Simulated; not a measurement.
# Lu2K2S2, PBE: a self-consistent calculation at fixed positions

Program: an electronic-structure code (development build), plane waves with its own PAW datasets. The cell is a known structure type with other elements put in, then strained and with its atoms displaced. It was generated, and needn't be a real material.

## Input

Lengths are in Å, energies in eV and positions fractional. Keys for the starting density, mixing and convergence are left out.

```yaml
crystal:
  lattice:
    - [4.840979, 0.044266, 0.094725]
    - [0.044266, 4.748906, -0.070532]
    - [0.151849, -0.113067, 7.41457]
  atoms:
    - { symbol: Lu, position: [0.692142, 0.309363, 0.047913] }
    - { symbol: Lu, position: [0.213172, 0.743103, 0.969161] }
    - { symbol: K, position: [0.284699, 0.278271, 0.698588] }
    - { symbol: K, position: [0.664355, 0.801469, 0.359219] }
    - { symbol: S, position: [0.275206, 0.217281, 0.229444] }
    - { symbol: S, position: [0.75571, 0.736644, 0.774157] }
kpoints:
  mp_grid: { grid: [4, 4, 3], shift: [0.5, 0.5, 0.5] }
magnetization:
  spin_polarized: false
scf:
  occupations: { method: fermi_dirac }
  lower_state_search: "off"
hamiltonian:
  pseudopotentials: { kind: paw }
  xc: pbe
basis:
  ecutwfc: 420
```

## Result

- Free energy: -34347.0495 eV per cell, -5724.5082 eV per atom (its zero depends on the PAW datasets)
- Energy extrapolated to zero smearing: -34346.9626 eV per cell
- Valence electrons: 80
- k-points at the start of the run: 24
- Spin: not polarised

Electrons near each atom are the smooth valence density's integral over a sphere (radii in Å: Lu 1.40, K 1.40, S 1.32). The spheres may overlap, only waves up to 11 Å⁻¹ are summed, and the values aren't ionic charges.

| Atom | Electrons |
|---|---|
| Lu 1 | 23.01 |
| Lu 2 | 22.93 |
| K 3 | 7.93 |
| K 4 | 7.91 |
| S 5 | 5.35 |
| S 6 | 5.28 |

Long-wave Fourier components of the smooth valence density, as its integral over the cell times exp(-iG·r), in electrons:

| h k l | d, Å | Re | Im |
|---|---|---|---|
| 0 0 1 | 7.408 | 38.9 | -1.09 |
| 1 0 0 | 4.837 | -8.24 | -1.50 |
| 0 1 0 | 4.747 | -7.11 | 1.27 |
| 1 0 1 | 4.127 | 11.6 | 2.34 |
| 0 1 -1 | 4.053 | -2.18 | 1.82 |
| 1 0 -1 | 3.977 | -11.3 | -7.51 |
| 0 1 1 | 3.942 | -14.9 | -1.60 |
| 0 0 2 | 3.704 | 20.8 | -1.23 |
| 1 1 0 | 3.421 | 18.8 | 5.55 |
| 1 -1 0 | 3.356 | -15.9 | -13.3 |
| 1 -1 1 | 3.115 | -32.6 | -14.1 |
| 1 1 1 | 3.114 | 33.6 | 2.09 |
| 1 1 -1 | 3.098 | 40.9 | 7.08 |
| 1 -1 -1 | 3.001 | -31.2 | -19.6 |

This state isn't known to be the ground state.
